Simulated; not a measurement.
# LaB6, PBE: a self-consistent calculation at fixed positions

Program: an electronic-structure code (development build), plane waves with its own PAW datasets. The cell matches entry 2104736 of the Crystallography Open Database, at 1.007 times its volume per atom.

## Input

Lengths are in Å, energies in eV and positions fractional. Keys for the starting density, mixing and convergence are left out.

```yaml
crystal:
  lattice:
    - [4.166936, 0.0, 0.0]
    - [0.0, 4.166936, 0.0]
    - [0.0, 0.0, 4.166936]
  atoms:
    - { symbol: La, position: [0.0, 0.0, 0.0] }
    - { symbol: B, position: [0.19853, 0.5, 0.5] }
    - { symbol: B, position: [0.5, 0.19853, 0.5] }
    - { symbol: B, position: [0.80147, 0.5, 0.5] }
    - { symbol: B, position: [0.5, 0.80147, 0.5] }
    - { symbol: B, position: [0.5, 0.5, 0.19853] }
    - { symbol: B, position: [0.5, 0.5, 0.80147] }
kpoints:
  mp_grid: { grid: [4, 4, 4], shift: [0.5, 0.5, 0.5] }
magnetization:
  spin_polarized: false
scf:
  occupations: { method: fermi_dirac, width: 0.0321 }
  lower_state_search: "off"
hamiltonian:
  pseudopotentials: { kind: paw }
  xc: pbe
basis:
  ecutwfc: 420
```

## Result

- Free energy: -7189.4771 eV per cell, -1027.0682 eV per atom (its zero depends on the PAW datasets)
- Energy extrapolated to zero smearing: -7189.4695 eV per cell
- Valence electrons: 29
- k-points at the start of the run: 4
- Spin: not polarised

Electrons near each atom are the smooth valence density's integral over a sphere (radii in Å: La 1.40, B 1.15). The spheres may overlap, only waves up to 11 Å⁻¹ are summed, and the values aren't ionic charges.

| Atom | Electrons |
|---|---|
| La 1 | 8.20 |
| B 2 | 3.54 |
| B 3 | 3.54 |
| B 4 | 3.54 |
| B 5 | 3.54 |
| B 6 | 3.54 |
| B 7 | 3.54 |

Long-wave Fourier components of the smooth valence density, as its integral over the cell times exp(-iG·r), in electrons:

| h k l | d, Å | Re | Im |
|---|---|---|---|
| 0 0 1 | 4.167 | -0.67 | 0.00 |
| 0 1 0 | 4.167 | -0.67 | 0.00 |
| 1 0 0 | 4.167 | -0.67 | 0.00 |
| 0 1 1 | 2.946 | 4.83 | 0.00 |
| 0 1 -1 | 2.946 | 4.83 | 0.00 |
| 1 0 1 | 2.946 | 4.83 | 0.00 |
| 1 0 -1 | 2.946 | 4.83 | 0.00 |
| 1 1 0 | 2.946 | 4.83 | 0.00 |
| 1 -1 0 | 2.946 | 4.83 | 0.00 |
| 1 1 1 | 2.406 | 4.43 | 0.00 |
| 1 1 -1 | 2.406 | 4.43 | 0.00 |
| 1 -1 1 | 2.406 | 4.43 | 0.00 |
| 1 -1 -1 | 2.406 | 4.43 | 0.00 |
| 0 0 2 | 2.083 | 3.17 | 0.00 |

This state isn't known to be the ground state.
